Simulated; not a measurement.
# Li4Au2Tl2ZnF6Sn, r2SCAN: a self-consistent calculation at fixed positions

Program: an electronic-structure code (development build), plane waves with its own PAW datasets. The cell is a stack of two films. It was generated, and needn't be a real material.

## Input

Lengths are in Å, energies in eV and positions fractional. Keys for the starting density, mixing and convergence are left out.

```yaml
crystal:
  lattice:
    - [4.941169, -0.088175, -0.026706]
    - [-2.546946, 4.346611, -0.04007]
    - [-0.067631, -0.156219, 12.536819]
  atoms:
    - { symbol: Li, position: [0.570755, 0.45434, 0.233068] }
    - { symbol: Li, position: [0.905493, 0.109372, 0.498545] }
    - { symbol: Au, position: [0.952532, 0.138187, 0.113638] }
    - { symbol: Au, position: [0.235056, 0.749091, 0.36399] }
    - { symbol: Li, position: [0.599163, 0.434986, 0.039274] }
    - { symbol: Li, position: [0.899287, 0.103557, 0.297518] }
    - { symbol: Tl, position: [0.294186, 0.792886, 0.169319] }
    - { symbol: Tl, position: [0.572937, 0.446702, 0.436338] }
    - { symbol: Zn, position: [0.717651, 0.676141, 0.816451] }
    - { symbol: F, position: [0.776255, 0.092361, 0.707644] }
    - { symbol: F, position: [0.399231, 0.340746, 0.716314] }
    - { symbol: F, position: [0.129629, 0.713885, 0.712117] }
    - { symbol: F, position: [0.743724, 0.321582, 0.911291] }
    - { symbol: F, position: [0.148549, 0.108033, 0.920304] }
    - { symbol: F, position: [0.357692, 0.700849, 0.916208] }
    - { symbol: Sn, position: [0.432902, 0.024576, 0.617205] }
kpoints:
  mp_grid: { grid: [4, 4, 2], shift: [0.5, 0.5, 0.0] }
magnetization:
  spin_polarized: false
scf:
  occupations: { method: fermi_dirac }
  lower_state_search: "off"
hamiltonian:
  pseudopotentials: { kind: paw }
  xc: r2scan
total_charge: -1
basis:
  ecutwfc: 500
```

## Result

- Free energy: -64280.6466 eV per cell, -4017.5404 eV per atom (its zero depends on the PAW datasets)
- Energy extrapolated to zero smearing: -64280.5781 eV per cell
- Valence electrons: 145
- k-points at the start of the run: 16
- Spin: not polarised

Electrons near each atom are the smooth valence density's integral over a sphere (radii in Å: Li 1.40, Au 1.40, Tl 1.40, Zn 1.40, F 0.96, Sn 1.40). The spheres may overlap, only waves up to 11 Å⁻¹ are summed, and the values aren't ionic charges.

| Atom | Electrons |
|---|---|
| Li 1 | 2.74 |
| Li 2 | 2.61 |
| Au 3 | 17.80 |
| Au 4 | 17.98 |
| Li 5 | 2.73 |
| Li 6 | 2.94 |
| Tl 7 | 11.47 |
| Tl 8 | 11.43 |
| Zn 9 | 10.79 |
| F 10 | 6.76 |
| F 11 | 6.74 |
| F 12 | 6.75 |
| F 13 | 6.66 |
| F 14 | 6.61 |
| F 15 | 6.61 |
| Sn 16 | 12.64 |

Long-wave Fourier components of the smooth valence density, as its integral over the cell times exp(-iG·r), in electrons:

| h k l | d, Å | Re | Im |
|---|---|---|---|
| 0 0 1 | 12.533 | 3.81 | 2.39 |
| 0 0 2 | 6.267 | -11.7 | 3.26 |
| 1 -1 0 | 4.350 | -12.3 | -0.34 |
| 0 1 0 | 4.300 | 8.99 | 5.95 |
| 1 0 0 | 4.218 | -6.88 | -11.1 |
| 0 0 3 | 4.178 | 0.94 | -16.2 |
| 1 -1 1 | 4.113 | 23.1 | 25.0 |
| 1 -1 -1 | 4.106 | 1.43 | 6.60 |
| 0 1 -1 | 4.099 | -2.80 | -7.00 |
| 0 1 1 | 4.036 | 8.50 | -9.13 |
| 1 0 -1 | 4.025 | 30.7 | 20.2 |
| 1 0 1 | 3.971 | 3.36 | -3.84 |
| 0 1 -2 | 3.588 | 19.1 | 11.9 |
| 1 -1 2 | 3.578 | 16.5 | 3.80 |

This state isn't known to be the ground state.
